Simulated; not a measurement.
# TeNa, PBE: a self-consistent calculation at fixed positions

Program: an electronic-structure code (development build), plane waves with its own PAW datasets. The system is an isolated atom, molecule or cluster in a periodic box.

## Input

Lengths are in Å, energies in eV and positions fractional. Keys for the starting density, mixing and convergence are left out.

```yaml
crystal:
  lattice:
    - [12.985676, 0.0, 0.0]
    - [0.0, 12.985676, 0.0]
    - [0.0, 0.0, 12.985676]
  atoms:
    - { symbol: Te, position: [0.5, 0.5, 0.380782681], spin: 0.5 }
    - { symbol: Na, position: [0.5, 0.5, 0.619217319], spin: 0.5 }
kpoints:
  mp_grid: { grid: [1, 1, 1], shift: [0.0, 0.0, 0.0] }
magnetization:
  spin_polarized: true
scf:
  occupations: { method: fermi_dirac }
hamiltonian:
  pseudopotentials: { kind: paw }
  xc: pbe
basis:
  ecutwfc: 420
```

## Result

- Free energy: -8465.1004 eV per cell, -4232.5502 eV per atom (its zero depends on the PAW datasets)
- Energy extrapolated to zero smearing: -8465.0300 eV per cell
- Valence electrons: 25
- k-points at the start of the run: 1
- Spin: collinear
- Total spin moment of the cell: about 1.0 μB

Electrons near each atom are the smooth valence density's integral over a sphere (radii in Å: Te 1.40, Na 1.40). The spheres may overlap, only waves up to 11 Å⁻¹ are summed, and the values aren't ionic charges. The spin moments are the program's own, from other spheres that don't overlap.

| Atom | Electrons | Spin moment, μB |
|---|---|---|
| Te 1 | 13.94 | 0.55 |
| Na 2 | 8.13 | -0.01 |

Long-wave Fourier components of the smooth valence density, as its integral over the cell times exp(-iG·r), in electrons:

| h k l | d, Å | Re | Im |
|---|---|---|---|
| 0 0 1 | 12.986 | -17.9 | -5.22 |
| 0 1 0 | 12.986 | -24.2 | 0.00 |
| 1 0 0 | 12.986 | -24.2 | 0.00 |
| 0 1 1 | 9.182 | 17.3 | 4.89 |
| 0 1 -1 | 9.182 | 17.3 | -4.89 |
| 1 0 1 | 9.182 | 17.3 | 4.89 |
| 1 0 -1 | 9.182 | 17.3 | -4.89 |
| 1 1 0 | 9.182 | 23.5 | 0.00 |
| 1 -1 0 | 9.182 | 23.5 | 0.00 |
| 1 1 1 | 7.497 | -16.8 | -4.58 |
| 1 1 -1 | 7.497 | -16.8 | 4.58 |
| 1 -1 1 | 7.497 | -16.8 | -4.58 |
| 1 -1 -1 | 7.497 | -16.8 | 4.58 |
| 0 0 2 | 6.493 | 1.93 | 6.27 |

This state isn't known to be the ground state.
